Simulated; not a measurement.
# Nb6C5, PBE: a self-consistent calculation at fixed positions

Program: an electronic-structure code (development build), plane waves with its own PAW datasets. The cell matches entry 1536531 of the Crystallography Open Database, at 0.977 times its volume per atom.

## Input

Lengths are in Å, energies in eV and positions fractional. Keys for the starting density, mixing and convergence are left out.

```yaml
crystal:
  lattice:
    - [5.404879, 0.0, 0.0]
    - [2.70244, -4.681021, 0.0]
    - [1.801521, 0.0, -5.095808]
  atoms:
    - { symbol: Nb, position: [0.9133, 0.6564, 0.2532] }
    - { symbol: Nb, position: [0.4303, 0.6564, 0.7468] }
    - { symbol: Nb, position: [0.0867, 0.3436, 0.7468] }
    - { symbol: Nb, position: [0.5697, 0.3436, 0.2532] }
    - { symbol: C, position: [0.1667, 0.6666, 0.5] }
    - { symbol: C, position: [0.8333, 0.3334, 0.5] }
    - { symbol: C, position: [0.3333, 0.3334, 0.0] }
    - { symbol: C, position: [0.6667, 0.6666, 0.0] }
    - { symbol: Nb, position: [0.2554, 0.0, 0.2628] }
    - { symbol: Nb, position: [0.7446, 0.0, 0.7372] }
    - { symbol: C, position: [0.5, 0.0, 0.5] }
kpoints:
  mp_grid: { grid: [4, 4, 4], shift: [0.0, 0.5, 0.5] }
magnetization:
  spin_polarized: false
scf:
  occupations: { method: fermi_dirac }
  lower_state_search: "off"
hamiltonian:
  pseudopotentials: { kind: paw }
  xc: pbe
basis:
  ecutwfc: 420
```

## Result

- Free energy: -28575.0422 eV per cell, -2597.7311 eV per atom (its zero depends on the PAW datasets)
- Energy extrapolated to zero smearing: -28574.9811 eV per cell
- Valence electrons: 98
- k-points at the start of the run: 20
- Spin: not polarised

Electrons near each atom are the smooth valence density's integral over a sphere (radii in Å: Nb 1.40, C 1.06). The spheres may overlap, only waves up to 11 Å⁻¹ are summed, and the values aren't ionic charges.

| Atom | Electrons |
|---|---|
| Nb 1 | 11.78 |
| Nb 2 | 11.78 |
| Nb 3 | 11.78 |
| Nb 4 | 11.78 |
| C 5 | 4.09 |
| C 6 | 4.09 |
| C 7 | 4.07 |
| C 8 | 4.07 |
| Nb 9 | 11.76 |
| Nb 10 | 11.76 |
| C 11 | 4.11 |

Long-wave Fourier components of the smooth valence density, as its integral over the cell times exp(-iG·r), in electrons:

| h k l | d, Å | Re | Im |
|---|---|---|---|
| 0 0 1 | 5.096 | -5.78 | 0.00 |
| 0 1 0 | 4.681 | -5.40 | 0.00 |
| 1 0 0 | 4.476 | -4.77 | 0.00 |
| 1 1 0 | 4.476 | -4.77 | 0.00 |
| 1 1 1 | 3.992 | -3.85 | 0.00 |
| 1 0 1 | 3.992 | -3.85 | 0.00 |
| 0 1 1 | 3.447 | -3.60 | 0.00 |
| 0 1 -1 | 3.447 | -3.60 | 0.00 |
| 1 0 -1 | 2.960 | -1.55 | 0.00 |
| 1 1 -1 | 2.960 | -1.55 | 0.00 |
| 1 2 0 | 2.661 | -1.18 | 0.00 |
| 1 -1 0 | 2.661 | -1.18 | 0.00 |
| 2 1 1 | 2.661 | -2.36 | 0.00 |
| 1 0 2 | 2.560 | 0.40 | 0.00 |

This state isn't known to be the ground state.
